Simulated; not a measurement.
# BOSnH5, PBE: a self-consistent calculation at fixed positions

Program: an electronic-structure code (development build), plane waves with its own PAW datasets. The system is an isolated atom, molecule or cluster in a periodic box.

## Input

Lengths are in Å, energies in eV and positions fractional. Keys for the starting density, mixing and convergence are left out.

```yaml
crystal:
  lattice:
    - [14.878745, 0.0, 0.0]
    - [0.0, 14.693915, 0.0]
    - [0.0, 0.0, 15.821451]
  atoms:
    - { symbol: B, position: [0.554215387, 0.566280658, 0.595476647] }
    - { symbol: O, position: [0.557585348, 0.48334965, 0.54442493] }
    - { symbol: Sn, position: [0.45787171, 0.488457877, 0.454016067] }
    - { symbol: H, position: [0.503771702, 0.577256847, 0.640642512] }
    - { symbol: H, position: [0.617873884, 0.61306724, 0.58693362] }
    - { symbol: H, position: [0.499285218, 0.518845884, 0.359357488] }
    - { symbol: H, position: [0.382126116, 0.571279677, 0.490317423] }
    - { symbol: H, position: [0.402854496, 0.38693276, 0.449326743] }
kpoints:
  mp_grid: { grid: [1, 1, 1], shift: [0.0, 0.0, 0.0] }
magnetization:
  spin_polarized: false
scf:
  occupations: { method: cold, width: 0.0617 }
  lower_state_search: "off"
hamiltonian:
  pseudopotentials: { kind: paw }
  xc: pbe
basis:
  ecutwfc: 420
```

## Result

- Free energy: -6824.9531 eV per cell, -853.1191 eV per atom (its zero depends on the PAW datasets)
- Energy extrapolated to zero smearing: -6824.9531 eV per cell
- Valence electrons: 28
- k-points at the start of the run: 1
- Spin: not polarised

Electrons near each atom are the smooth valence density's integral over a sphere (radii in Å: B 1.15, O 0.95, Sn 1.40, H 0.66). The spheres may overlap, only waves up to 11 Å⁻¹ are summed, and the values aren't ionic charges.

| Atom | Electrons |
|---|---|
| B 1 | 3.74 |
| O 2 | 5.72 |
| Sn 3 | 12.54 |
| H 4 | 0.93 |
| H 5 | 0.81 |
| H 6 | 0.67 |
| H 7 | 0.64 |
| H 8 | 0.66 |

Long-wave Fourier components of the smooth valence density, as its integral over the cell times exp(-iG·r), in electrons:

| h k l | d, Å | Re | Im |
|---|---|---|---|
| 0 0 1 | 15.822 | -25.2 | -0.35 |
| 1 0 0 | 14.879 | -25.6 | -0.92 |
| 0 1 0 | 14.694 | -26.3 | 0.56 |
| 1 0 1 | 10.839 | 20.4 | 1.54 |
| 1 0 -1 | 10.839 | 25.7 | 0.59 |
| 0 1 1 | 10.767 | 22.3 | 0.47 |
| 0 1 -1 | 10.767 | 25.2 | -0.74 |
| 1 1 0 | 10.455 | 23.2 | 0.55 |
| 1 -1 0 | 10.455 | 25.1 | 1.31 |
| 1 1 1 | 8.723 | -17.3 | -1.94 |
| 1 1 -1 | 8.723 | -24.8 | -0.15 |
| 1 -1 1 | 8.723 | -21.4 | -1.51 |
| 1 -1 -1 | 8.723 | -23.6 | -0.54 |
| 0 0 2 | 7.911 | 18.3 | 1.07 |

This state isn't known to be the ground state.
